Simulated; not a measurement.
# PCH, PBE: a self-consistent calculation at fixed positions

Program: an electronic-structure code (development build), plane waves with its own PAW datasets. The system is an isolated atom, molecule or cluster in a periodic box.

## Input

Lengths are in Å, energies in eV and positions fractional. Keys for the starting density, mixing and convergence are left out.

```yaml
crystal:
  lattice:
    - [9.091838, 0.0, 0.0]
    - [0.0, 8.960734, 0.0]
    - [0.0, 0.0, 9.929267]
  atoms:
    - { symbol: P, position: [0.464523593, 0.455594721, 0.551312927] }
    - { symbol: C, position: [0.443415455, 0.453742456, 0.39287271], spin: 2.0 }
    - { symbol: H, position: [0.556584545, 0.546257544, 0.60712729] }
kpoints:
  mp_grid: { grid: [1, 1, 1], shift: [0.0, 0.0, 0.0] }
magnetization:
  spin_polarized: true
scf:
  occupations: { method: methfessel_paxton, width: 0.1154 }
hamiltonian:
  pseudopotentials: { kind: paw }
  xc: pbe
basis:
  ecutwfc: 420
```

## Result

- Free energy: -1016.7514 eV per cell, -338.9171 eV per atom (its zero depends on the PAW datasets)
- Energy extrapolated to zero smearing: -1016.7514 eV per cell
- Valence electrons: 10
- k-points at the start of the run: 1
- Spin: collinear, with every site's spin moment under 0.01 μB

Electrons near each atom are the smooth valence density's integral over a sphere (radii in Å: P 1.39, C 1.06, H 0.66). The spheres may overlap, only waves up to 11 Å⁻¹ are summed, and the values aren't ionic charges.

| Atom | Electrons |
|---|---|
| P 1 | 5.31 |
| C 2 | 3.57 |
| H 3 | 0.80 |

Long-wave Fourier components of the smooth valence density, as its integral over the cell times exp(-iG·r), in electrons:

| h k l | d, Å | Re | Im |
|---|---|---|---|
| 0 0 1 | 9.929 | -7.95 | -0.60 |
| 1 0 0 | 9.092 | -8.71 | -2.09 |
| 0 1 0 | 8.961 | -8.73 | -2.12 |
| 1 0 1 | 6.705 | 6.21 | 2.11 |
| 1 0 -1 | 6.705 | 7.67 | 1.12 |
| 0 1 1 | 6.652 | 6.45 | 2.23 |
| 0 1 -1 | 6.652 | 7.43 | 1.11 |
| 1 1 0 | 6.382 | 6.95 | 3.65 |
| 1 -1 0 | 6.382 | 8.29 | -0.03 |
| 1 1 1 | 5.369 | -4.45 | -3.23 |
| 1 1 -1 | 5.369 | -6.67 | -2.50 |
| 1 -1 1 | 5.369 | -6.35 | -0.51 |
| 1 -1 -1 | 5.369 | -6.82 | 0.62 |
| 0 0 2 | 4.965 | 3.55 | 0.45 |

This state isn't known to be the ground state.
